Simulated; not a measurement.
# ReP6YCa2, a composed functional: a self-consistent calculation at fixed positions

Program: an electronic-structure code (development build), plane waves with its own PAW datasets. The cell is a known structure type with other elements put in, at an estimated volume. It was generated, and needn't be a real material.

## Input

Lengths are in Å, energies in eV and positions fractional. Keys for the starting density, mixing and convergence are left out.

```yaml
crystal:
  lattice:
    - [0.0, 4.532857, 4.532857]
    - [4.532857, 0.0, 4.532857]
    - [4.532857, 4.532857, 0.0]
  atoms:
    - { symbol: Re, position: [0.0, 0.0, 0.0] }
    - { symbol: P, position: [0.75, 0.25, 0.25] }
    - { symbol: P, position: [0.25, 0.75, 0.25] }
    - { symbol: P, position: [0.25, 0.75, 0.75] }
    - { symbol: P, position: [0.75, 0.25, 0.75] }
    - { symbol: P, position: [0.25, 0.25, 0.75] }
    - { symbol: P, position: [0.75, 0.75, 0.25] }
    - { symbol: "Y", position: [0.5, 0.5, 0.5] }
    - { symbol: Ca, position: [0.25, 0.25, 0.25] }
    - { symbol: Ca, position: [0.75, 0.75, 0.75] }
kpoints:
  mp_grid: { grid: [2, 2, 2], shift: [0, 0, 0] }
magnetization:
  spin_polarized: false
scf:
  occupations: { method: fermi_dirac }
hamiltonian:
  pseudopotentials: { kind: paw }
  xc:
    exchange: pbe
    correlation: pbe
    exx: { coeff: 0.287, omega: 0.174 }
basis:
  ecutwfc: 420
```

## Result

The hybrid ran on the mesh above. Its free energy and density were then corrected to a 4×4×4 mesh, by adding the change that a PBE run showed between the two meshes.

- Free energy: -22890.3108 eV per cell, -2289.0311 eV per atom (its zero depends on the PAW datasets)
- Valence electrons: 76
- k-points at the start of the run: 3
- Spin: not polarised

Electrons near each atom are the smooth valence density's integral over a sphere (radii in Å: Re 1.40, P 1.39, Y 1.40, Ca 1.40). The spheres may overlap, only waves up to 11 Å⁻¹ are summed, and the values aren't ionic charges.

| Atom | Electrons |
|---|---|
| Re 1 | 14.48 |
| P 2 | 4.83 |
| P 3 | 4.83 |
| P 4 | 4.83 |
| P 5 | 4.83 |
| P 6 | 4.83 |
| P 7 | 4.83 |
| Y 8 | 10.40 |
| Ca 9 | 8.32 |
| Ca 10 | 8.32 |

Long-wave Fourier components of the smooth valence density, as its integral over the cell times exp(-iG·r), in electrons:

| h k l | d, Å | Re | Im |
|---|---|---|---|
| 0 0 1 | 5.234 | 3.57 | 0.00 |
| 0 1 0 | 5.234 | 3.57 | 0.00 |
| 1 0 0 | 5.234 | 3.57 | 0.00 |
| 1 1 1 | 5.234 | 3.57 | 0.00 |
| 0 1 1 | 4.533 | 11.0 | 0.00 |
| 1 0 1 | 4.533 | 11.0 | 0.00 |
| 1 1 0 | 4.533 | 11.0 | 0.00 |
| 0 1 -1 | 3.205 | 22.2 | 0.00 |
| 1 0 -1 | 3.205 | 22.2 | 0.00 |
| 1 1 2 | 3.205 | 22.2 | 0.00 |
| 1 -1 0 | 3.205 | 22.2 | 0.00 |
| 1 2 1 | 3.205 | 22.2 | 0.00 |
| 2 1 1 | 3.205 | 22.2 | 0.00 |
| 0 1 2 | 2.733 | 2.69 | 0.00 |

This state isn't known to be the ground state.
